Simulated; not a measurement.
# SrTl, PBEsol: a self-consistent calculation at fixed positions

Program: an electronic-structure code (development build), plane waves with its own PAW datasets. The cell is disordered. It was generated, and needn't be a real material.

## Input

Lengths are in Å, energies in eV and positions fractional. Keys for the starting density, mixing and convergence are left out.

```yaml
crystal:
  lattice:
    - [3.950594, -0.547037, -0.088762]
    - [-0.649226, 4.410567, -0.086444]
    - [-0.011618, 0.467549, 4.335382]
  atoms:
    - { symbol: Sr, position: [0.424487, 0.947739, 0.398518] }
    - { symbol: Tl, position: [0.823927, 0.499741, 0.871709] }
kpoints:
  mp_grid: { grid: [5, 4, 4], shift: [0.0, 0.5, 0.5] }
magnetization:
  spin_polarized: false
scf:
  occupations: { method: fermi_dirac, width: 0.0458 }
  lower_state_search: "off"
hamiltonian:
  pseudopotentials: { kind: paw }
  xc: pbesol
basis:
  ecutwfc: 420
```

## Result

- Free energy: -14788.4445 eV per cell, -7394.2223 eV per atom (its zero depends on the PAW datasets)
- Energy extrapolated to zero smearing: -14788.4387 eV per cell
- Valence electrons: 23
- k-points at the start of the run: 40
- Spin: not polarised

Electrons near each atom are the smooth valence density's integral over a sphere (radii in Å: Sr 1.40, Tl 1.40). The spheres may overlap, only waves up to 11 Å⁻¹ are summed, and the values aren't ionic charges.

| Atom | Electrons |
|---|---|
| Sr 1 | 8.00 |
| Tl 2 | 11.30 |

Long-wave Fourier components of the smooth valence density, as its integral over the cell times exp(-iG·r), in electrons:

| h k l | d, Å | Re | Im |
|---|---|---|---|
| 0 0 1 | 4.343 | 1.33 | 2.96 |
| 0 1 0 | 4.268 | -3.27 | 2.04 |
| 1 0 0 | 3.830 | -1.32 | 5.07 |
| 1 -1 0 | 3.349 | -8.58 | -7.66 |
| 0 1 1 | 3.173 | -7.77 | -9.28 |
| 0 1 -1 | 2.930 | -8.84 | 6.10 |
| 1 0 -1 | 2.895 | 10.6 | 1.20 |
| 1 0 1 | 2.850 | -0.23 | 9.95 |
| 1 -1 -1 | 2.756 | -2.23 | -3.80 |
| 1 -1 1 | 2.560 | 4.55 | -2.58 |
| 1 1 0 | 2.524 | -5.01 | -7.56 |
| 1 1 1 | 2.218 | 1.92 | -1.29 |
| 0 0 2 | 2.172 | 0.63 | 7.07 |
| 1 1 -1 | 2.148 | -1.32 | -0.82 |

This state isn't known to be the ground state.
